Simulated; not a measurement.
# Pr2As2Ge6, r2SCAN: a self-consistent calculation at fixed positions

Program: an electronic-structure code (development build), plane waves with its own PAW datasets. The cell is a known structure type with other elements put in, at an estimated volume. It was generated, and needn't be a real material.

## Input

Lengths are in Å, energies in eV and positions fractional. Keys for the starting density, mixing and convergence are left out.

```yaml
crystal:
  lattice:
    - [3.182835, 5.51283, 0.0]
    - [-3.182835, 5.51283, 0.0]
    - [0.0, 0.0, 5.912]
  atoms:
    - { symbol: Pr, position: [0.3333, 0.3334, 0.75] }
    - { symbol: Pr, position: [0.6666, 0.6667, 0.25] }
    - { symbol: As, position: [0.0, 0.0, 0.0] }
    - { symbol: As, position: [0.0, 0.0, 0.5] }
    - { symbol: Ge, position: [0.19335, 0.19335, 0.25] }
    - { symbol: Ge, position: [0.80665, 0.3867, 0.75] }
    - { symbol: Ge, position: [0.6133, 0.19335, 0.25] }
    - { symbol: Ge, position: [0.80665, 0.80665, 0.75] }
    - { symbol: Ge, position: [0.19335, 0.6133, 0.25] }
    - { symbol: Ge, position: [0.3867, 0.80665, 0.75] }
kpoints:
  mp_grid: { grid: [3, 3, 3], shift: [0.0, 0.0, 0.5] }
magnetization:
  spin_polarized: false
scf:
  occupations: { method: fermi_dirac }
  lower_state_search: standard
hamiltonian:
  pseudopotentials: { kind: paw }
  xc: r2scan
basis:
  ecutwfc: 500
```

## Result

- Free energy: -49441.4957 eV per cell, -4944.1496 eV per atom (its zero depends on the PAW datasets)
- Energy extrapolated to zero smearing: -49441.1745 eV per cell
- Valence electrons: 140
- k-points at the start of the run: 8
- Spin: not polarised

Electrons near each atom are the smooth valence density's integral over a sphere (radii in Å: Pr 1.40, As 1.40, Ge 1.40). The spheres may overlap, only waves up to 11 Å⁻¹ are summed, and the values aren't ionic charges.

| Atom | Electrons |
|---|---|
| Pr 1 | 10.42 |
| Pr 2 | 10.42 |
| As 3 | 14.26 |
| As 4 | 14.26 |
| Ge 5 | 13.07 |
| Ge 6 | 13.07 |
| Ge 7 | 13.07 |
| Ge 8 | 13.07 |
| Ge 9 | 13.07 |
| Ge 10 | 13.07 |

Long-wave Fourier components of the smooth valence density, as its integral over the cell times exp(-iG·r), in electrons:

| h k l | d, Å | Re | Im |
|---|---|---|---|
| 0 1 0 | 5.513 | 14.8 | 0.00 |
| 1 0 0 | 5.513 | 14.8 | 0.00 |
| 1 1 0 | 5.513 | 14.9 | 0.00 |
| 0 1 1 | 4.032 | -13.8 | 0.00 |
| 0 1 -1 | 4.032 | 13.8 | 0.00 |
| 1 0 1 | 4.032 | -13.8 | 0.00 |
| 1 0 -1 | 4.032 | 13.8 | 0.00 |
| 1 1 1 | 4.032 | 13.8 | 0.00 |
| 1 1 -1 | 4.032 | -13.8 | 0.00 |
| 1 -1 0 | 3.183 | 17.7 | 0.01 |
| 1 2 0 | 3.183 | 17.7 | 0.00 |
| 2 1 0 | 3.183 | 17.7 | 0.00 |
| 0 0 2 | 2.956 | -48.5 | 0.00 |
| 0 2 0 | 2.756 | -10.9 | 0.00 |

This state isn't known to be the ground state.
